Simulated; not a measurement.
# SO2Ce2, PBEsol: a self-consistent calculation at fixed positions

Program: an electronic-structure code (development build), plane waves with its own PAW datasets. The cell is a known structure type with other elements put in, at an estimated volume. It was generated, and needn't be a real material.

## Input

Lengths are in Å, energies in eV and positions fractional. Keys for the starting density, mixing and convergence are left out.

```yaml
crystal:
  lattice:
    - [1.99641276, 3.45788467, 0.0]
    - [-1.99641276, 3.45788467, 0.0]
    - [0.0, 0.0, 6.88853097]
  atoms:
    - { symbol: S, position: [0.0, 0.0, 0.0] }
    - { symbol: O, position: [0.3333, 0.3334, 0.64] }
    - { symbol: O, position: [0.6667, 0.6666, 0.36] }
    - { symbol: Ce, position: [0.3333, 0.3334, 0.29], spin: 1, spin_axis: [0.0, 0.0, 1.0] }
    - { symbol: Ce, position: [0.6667, 0.6666, 0.71], spin: -1, spin_axis: [0.0, 0.0, 1.0] }
kpoints:
  mp_grid: { grid: [5, 5, 3], shift: [0.0, 0.0, 0.5] }
magnetization:
  noncollinear: true
  spin_orbit: false
scf:
  occupations: { method: fermi_dirac }
hamiltonian:
  pseudopotentials: { kind: paw }
  xc: pbesol
basis:
  ecutwfc: 420
```

## Result

- Free energy: -14986.3024 eV per cell, -2997.2605 eV per atom (its zero depends on the PAW datasets)
- Energy extrapolated to zero smearing: -14986.1463 eV per cell
- Valence electrons: 42
- k-points at the start of the run: 75 (the crystal's symmetry wasn't imposed)
- Spin: spinor wavefunctions
- Total spin moment of the cell: about (0.0, 0.0, -1.9) μB

Electrons near each atom are the smooth valence density's integral over a sphere (radii in Å: S 1.32, O 0.95, Ce 1.40). The spheres may overlap, only waves up to 11 Å⁻¹ are summed, and the values aren't ionic charges. The spin moments are the program's own, under a smooth weight round each atom that overlaps its neighbours', so an atom can show some of a neighbour's spin and they needn't add up to the total.

| Atom | Electrons | Spin moment (x, y, z), μB |
|---|---|---|
| S 1 | 5.32 | 0.00, 0.00, 0.02 |
| O 2 | 5.66 | 0.00, 0.00, -0.03 |
| O 3 | 5.66 | 0.00, 0.00, -0.03 |
| Ce 4 | 9.37 | 0.00, 0.00, -0.78 |
| Ce 5 | 9.37 | 0.00, 0.00, -0.78 |

Long-wave Fourier components of the smooth valence density, as its integral over the cell times exp(-iG·r), in electrons:

| h k l | d, Å | Re | Im |
|---|---|---|---|
| 0 0 1 | 6.888 | -6.88 | 0.00 |
| 0 1 0 | 3.458 | -7.30 | 0.00 |
| 1 0 0 | 3.458 | -7.29 | 0.00 |
| 1 1 0 | 3.458 | -7.29 | 0.00 |
| 0 0 2 | 3.444 | -8.43 | 0.00 |
| 0 1 1 | 3.090 | 5.02 | 0.00 |
| 0 1 -1 | 3.090 | 8.94 | 0.00 |
| 1 0 1 | 3.090 | 5.02 | 0.00 |
| 1 0 -1 | 3.090 | 8.94 | 0.00 |
| 1 1 1 | 3.090 | 8.94 | 0.00 |
| 1 1 -1 | 3.090 | 5.02 | 0.00 |
| 0 1 2 | 2.440 | 1.06 | 0.00 |
| 0 1 -2 | 2.440 | 8.93 | 0.00 |
| 1 0 2 | 2.440 | 1.05 | 0.00 |

This state isn't known to be the ground state. An open f shell has many self-consistent states, and a run often ends in a higher one.
